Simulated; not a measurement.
# Lu2Sn2Al, PBE: a self-consistent calculation at fixed positions

Program: an electronic-structure code (development build), plane waves with its own PAW datasets. The cell is a known structure type with other elements put in, then strained and with its atoms displaced. It was generated, and needn't be a real material.

## Input

Lengths are in Å, energies in eV and positions fractional. Keys for the starting density, mixing and convergence are left out.

```yaml
crystal:
  lattice:
    - [-0.02165, -0.045593, 4.335997]
    - [4.631265, -3.198966, 2.177489]
    - [4.486743, 2.951968, -2.223029]
  atoms:
    - { symbol: Lu, position: [0.480591, 0.710686, 0.676733] }
    - { symbol: Lu, position: [0.483483, 0.294008, 0.265593] }
    - { symbol: Sn, position: [0.793372, 0.720517, 0.283533] }
    - { symbol: Sn, position: [0.204667, 0.314351, 0.691727] }
    - { symbol: Al, position: [0.997251, 0.989131, 0.995443] }
kpoints:
  mp_grid: { grid: [5, 4, 4], shift: [0.0, 0.0, 0.0] }
magnetization:
  spin_polarized: false
scf:
  occupations: { method: fermi_dirac }
  lower_state_search: "off"
hamiltonian:
  pseudopotentials: { kind: paw }
  xc: pbe
basis:
  ecutwfc: 420
```

## Result

- Free energy: -42052.0236 eV per cell, -8410.4047 eV per atom (its zero depends on the PAW datasets)
- Energy extrapolated to zero smearing: -42051.9884 eV per cell
- Valence electrons: 81
- k-points at the start of the run: 42
- Spin: not polarised

Electrons near each atom are the smooth valence density's integral over a sphere (radii in Å: Lu 1.40, Sn 1.40, Al 1.40). The spheres may overlap, only waves up to 11 Å⁻¹ are summed, and the values aren't ionic charges.

| Atom | Electrons |
|---|---|
| Lu 1 | 22.85 |
| Lu 2 | 22.80 |
| Sn 3 | 12.62 |
| Sn 4 | 12.58 |
| Al 5 | 1.96 |

Long-wave Fourier components of the smooth valence density, as its integral over the cell times exp(-iG·r), in electrons:

| h k l | d, Å | Re | Im |
|---|---|---|---|
| 0 1 0 | 5.199 | -16.0 | 1.01 |
| 0 0 1 | 4.944 | -16.2 | -2.54 |
| 0 1 1 | 4.554 | -12.0 | -6.45 |
| 1 0 -1 | 3.931 | -8.29 | 0.71 |
| 1 1 0 | 3.898 | -8.19 | 3.17 |
| 1 1 -1 | 3.570 | -31.0 | 2.16 |
| 1 0 0 | 3.498 | -31.0 | -4.16 |
| 0 1 -1 | 3.049 | 20.8 | -4.11 |
| 1 2 0 | 2.841 | 33.4 | 1.44 |
| 1 -1 -1 | 2.829 | 33.1 | -1.40 |
| 0 2 1 | 2.779 | 19.0 | 4.25 |
| 1 0 -2 | 2.779 | 31.7 | -7.56 |
| 1 1 1 | 2.722 | 30.6 | 7.50 |
| 0 1 2 | 2.660 | 17.9 | 7.72 |

This state isn't known to be the ground state.
